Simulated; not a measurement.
# O3SrHf, Hartree-Fock: a self-consistent calculation at fixed positions

Program: an electronic-structure code (development build), plane waves with its own PAW datasets. The cell matches entry 1521392 of the Crystallography Open Database, at 1.025 times its volume per atom.

## Input

Lengths are in Å, energies in eV and positions fractional. Keys for the starting density, mixing and convergence are left out.

```yaml
crystal:
  lattice:
    - [4.148072, 0.0, 0.0]
    - [0.0, 4.148072, 0.0]
    - [0.0, 0.0, 4.148072]
  atoms:
    - { symbol: O, position: [0.5, 0.0, 0.0] }
    - { symbol: O, position: [0.0, 0.5, 0.0] }
    - { symbol: O, position: [0.0, 0.0, 0.5] }
    - { symbol: Sr, position: [0.5, 0.5, 0.5] }
    - { symbol: Hf, position: [0.0, 0.0, 0.0] }
kpoints:
  mp_grid: { grid: [3, 3, 3], shift: [0, 0, 0] }
magnetization:
  spin_polarized: false
scf:
  occupations: { method: gaussian, width: 0.1262 }
hamiltonian:
  pseudopotentials: { kind: paw }
  xc: hf
basis:
  ecutwfc: 420
```

## Result

The hybrid ran on the mesh above. Its free energy and density were then corrected to a 4×4×4 mesh, by adding the change that a PBE run showed between the two meshes.

- Free energy: -20788.8247 eV per cell, -4157.7649 eV per atom (its zero depends on the PAW datasets)
- Valence electrons: 54
- k-points at the start of the run: 4
- Spin: not polarised

Electrons near each atom are the smooth valence density's integral over a sphere (radii in Å: O 0.95, Sr 1.40, Hf 1.40). The spheres may overlap, only waves up to 11 Å⁻¹ are summed, and the values aren't ionic charges.

| Atom | Electrons |
|---|---|
| O 1 | 5.90 |
| O 2 | 5.90 |
| O 3 | 5.90 |
| Sr 4 | 7.88 |
| Hf 5 | 24.24 |

Long-wave Fourier components of the smooth valence density, as its integral over the cell times exp(-iG·r), in electrons:

| h k l | d, Å | Re | Im |
|---|---|---|---|
| 0 0 1 | 4.148 | 19.5 | 0.00 |
| 0 1 0 | 4.148 | 19.5 | 0.00 |
| 1 0 0 | 4.148 | 19.5 | 0.00 |
| 0 1 1 | 2.933 | 16.8 | 0.00 |
| 0 1 -1 | 2.933 | 16.8 | 0.00 |
| 1 0 1 | 2.933 | 16.8 | 0.00 |
| 1 0 -1 | 2.933 | 16.8 | 0.00 |
| 1 1 0 | 2.933 | 16.8 | 0.00 |
| 1 -1 0 | 2.933 | 16.8 | 0.00 |
| 1 1 1 | 2.395 | -0.39 | 0.00 |
| 1 1 -1 | 2.395 | -0.39 | 0.00 |
| 1 -1 1 | 2.395 | -0.39 | 0.00 |
| 1 -1 -1 | 2.395 | -0.39 | 0.00 |
| 0 0 2 | 2.074 | 25.0 | 0.00 |

This state isn't known to be the ground state.
